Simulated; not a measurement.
# Au4Se8Na4, LDA: a self-consistent calculation at fixed positions

Program: an electronic-structure code (development build), plane waves with its own PAW datasets. The cell matches entry 1510244 of the Crystallography Open Database, at 1.002 times its volume per atom.

## Input

Lengths are in Å, energies in eV and positions fractional. Keys for the starting density, mixing and convergence are left out.

```yaml
crystal:
  lattice:
    - [6.995387, 0.0, 0.0]
    - [0.0, 8.379255, 0.0]
    - [-1.767468, 0.0, 6.491921]
  atoms:
    - { symbol: Au, position: [0.2176, 0.6311, 0.0087] }
    - { symbol: Au, position: [0.7824, 0.1311, 0.4913] }
    - { symbol: Au, position: [0.7824, 0.3689, 0.9913] }
    - { symbol: Au, position: [0.2176, 0.8689, 0.5087] }
    - { symbol: Se, position: [0.4157, 0.8314, 0.2506] }
    - { symbol: Se, position: [0.5843, 0.3314, 0.2494] }
    - { symbol: Se, position: [0.5843, 0.1686, 0.7494] }
    - { symbol: Se, position: [0.4157, 0.6686, 0.7506] }
    - { symbol: Na, position: [0.275, 0.366, 0.488] }
    - { symbol: Na, position: [0.725, 0.866, 0.012] }
    - { symbol: Na, position: [0.725, 0.634, 0.512] }
    - { symbol: Na, position: [0.275, 0.134, 0.988] }
    - { symbol: Se, position: [0.9795, 0.5764, 0.2122] }
    - { symbol: Se, position: [0.0205, 0.0764, 0.2878] }
    - { symbol: Se, position: [0.0205, 0.4236, 0.7878] }
    - { symbol: Se, position: [0.9795, 0.9236, 0.7122] }
kpoints:
  mp_grid: { grid: [3, 2, 3], shift: [0.5, 0.0, 0.5] }
magnetization:
  spin_polarized: false
scf:
  occupations: { method: fermi_dirac }
  lower_state_search: "off"
hamiltonian:
  pseudopotentials: { kind: paw }
  xc: lda
basis:
  ecutwfc: 420
```

## Result

- Free energy: -100400.0866 eV per cell, -6275.0054 eV per atom (its zero depends on the PAW datasets)
- Energy extrapolated to zero smearing: -100400.0823 eV per cell
- Valence electrons: 240
- k-points at the start of the run: 10
- Spin: not polarised

Electrons near each atom are the smooth valence density's integral over a sphere (radii in Å: Au 1.40, Se 1.40, Na 1.40). The spheres may overlap, only waves up to 11 Å⁻¹ are summed, and the values aren't ionic charges.

| Atom | Electrons |
|---|---|
| Au 1 | 17.99 |
| Au 2 | 17.99 |
| Au 3 | 17.99 |
| Au 4 | 17.99 |
| Se 5 | 15.06 |
| Se 6 | 15.06 |
| Se 7 | 15.06 |
| Se 8 | 15.06 |
| Na 9 | 8.27 |
| Na 10 | 8.27 |
| Na 11 | 8.27 |
| Na 12 | 8.27 |
| Se 13 | 15.07 |
| Se 14 | 15.07 |
| Se 15 | 15.07 |
| Se 16 | 15.07 |

Long-wave Fourier components of the smooth valence density, as the integral over the cell of the density times exp(-iG·r), in electrons:

| h k l | d, Å | Re | Im |
|---|---|---|---|
| 1 0 0 | 6.750 | 16.1 | 0.00 |
| 1 1 0 | 5.256 | 43.9 | 0.00 |
| 1 -1 0 | 5.256 | -43.9 | 0.00 |
| 0 1 1 | 5.132 | -33.8 | 0.00 |
| 0 1 -1 | 5.132 | -33.8 | 0.00 |
| 1 1 -1 | 4.568 | -7.02 | 0.00 |
| 1 -1 -1 | 4.568 | -7.02 | 0.00 |
| 0 2 0 | 4.190 | -5.10 | 0.00 |
| 1 1 1 | 3.729 | -34.6 | 0.00 |
| 1 -1 1 | 3.729 | -34.6 | 0.00 |
| 1 2 0 | 3.560 | 48.5 | 0.00 |
| 1 -2 0 | 3.560 | 48.5 | 0.00 |
| 0 2 1 | 3.520 | 2.02 | 0.00 |
| 0 2 -1 | 3.520 | -2.02 | 0.00 |

This state isn't known to be the ground state.
